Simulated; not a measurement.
# H4B4O6Cu2, r2SCAN: a self-consistent calculation at fixed positions

Program: an electronic-structure code (development build), plane waves with its own PAW datasets. The cell is a known structure type with other elements put in, at an estimated volume. It was generated, and needn't be a real material.

## Input

Lengths are in Å, energies in eV and positions fractional. Keys for the starting density, mixing and convergence are left out.

```yaml
crystal:
  lattice:
    - [7.764996, 0.0, 0.0]
    - [0.0, 3.272572, 0.0]
    - [0.0, 0.0, 5.815755]
  atoms:
    - { symbol: H, position: [0.117324, 0.215257, 0.041424] }
    - { symbol: H, position: [0.382676, 0.784743, 0.541424] }
    - { symbol: H, position: [0.882676, 0.215257, 0.041424] }
    - { symbol: H, position: [0.617324, 0.784743, 0.541424] }
    - { symbol: B, position: [0.2487, 0.2325, 0.1954] }
    - { symbol: B, position: [0.2513, 0.7675, 0.6954] }
    - { symbol: B, position: [0.7513, 0.2325, 0.1954] }
    - { symbol: B, position: [0.7487, 0.7675, 0.6954] }
    - { symbol: O, position: [0.0, 0.748, 0.213] }
    - { symbol: O, position: [0.5, 0.252, 0.713] }
    - { symbol: O, position: [0.0, 0.274, 0.49] }
    - { symbol: O, position: [0.5, 0.726, 0.99] }
    - { symbol: O, position: [0.0, 0.256, 0.919] }
    - { symbol: O, position: [0.5, 0.744, 0.419] }
    - { symbol: Cu, position: [0.0, 0.3215, 0.25] }
    - { symbol: Cu, position: [0.5, 0.6785, 0.75] }
kpoints:
  mp_grid: { grid: [3, 6, 3], shift: [0.0, 0.5, 0.5] }
magnetization:
  spin_polarized: false
scf:
  occupations: { method: fermi_dirac }
  lower_state_search: "off"
hamiltonian:
  pseudopotentials: { kind: paw }
  xc: r2scan
basis:
  ecutwfc: 500
```

## Result

- Free energy: -17314.2065 eV per cell, -1082.1379 eV per atom (its zero depends on the PAW datasets)
- Energy extrapolated to zero smearing: -17314.1316 eV per cell
- Valence electrons: 90
- k-points at the start of the run: 12
- Spin: not polarised

Electrons near each atom are the smooth valence density's integral over a sphere (radii in Å: H 0.66, B 1.15, O 0.95, Cu 1.40). The spheres may overlap, only waves up to 11 Å⁻¹ are summed, and the values aren't ionic charges.

| Atom | Electrons |
|---|---|
| H 1 | 0.91 |
| H 2 | 0.91 |
| H 3 | 0.91 |
| H 4 | 0.91 |
| B 5 | 2.26 |
| B 6 | 2.26 |
| B 7 | 2.26 |
| B 8 | 2.26 |
| O 9 | 6.24 |
| O 10 | 6.24 |
| O 11 | 6.07 |
| O 12 | 6.07 |
| O 13 | 5.71 |
| O 14 | 5.71 |
| Cu 15 | 23.96 |
| Cu 16 | 23.96 |

Long-wave Fourier components of the smooth valence density, as its integral over the cell times exp(-iG·r), in electrons:

| h k l | d, Å | Re | Im |
|---|---|---|---|
| 1 0 1 | 4.655 | 3.27 | -39.6 |
| 1 0 -1 | 4.655 | 3.27 | 39.6 |
| 2 0 0 | 3.882 | 55.6 | 0.00 |
| 0 1 0 | 3.273 | -13.6 | 0.00 |
| 1 1 0 | 3.016 | 0.00 | -36.1 |
| 1 -1 0 | 3.016 | 0.00 | 36.1 |
| 0 0 2 | 2.908 | -24.0 | 0.46 |
| 0 1 1 | 2.852 | -17.9 | -0.49 |
| 0 1 -1 | 2.852 | 17.9 | -0.49 |
| 1 1 1 | 2.677 | 1.25 | 11.7 |
| 1 1 -1 | 2.677 | 1.25 | -11.7 |
| 1 -1 1 | 2.677 | 1.25 | 11.7 |
| 1 -1 -1 | 2.677 | 1.25 | -11.7 |
| 2 1 0 | 2.502 | -13.3 | 0.00 |

This state isn't known to be the ground state.
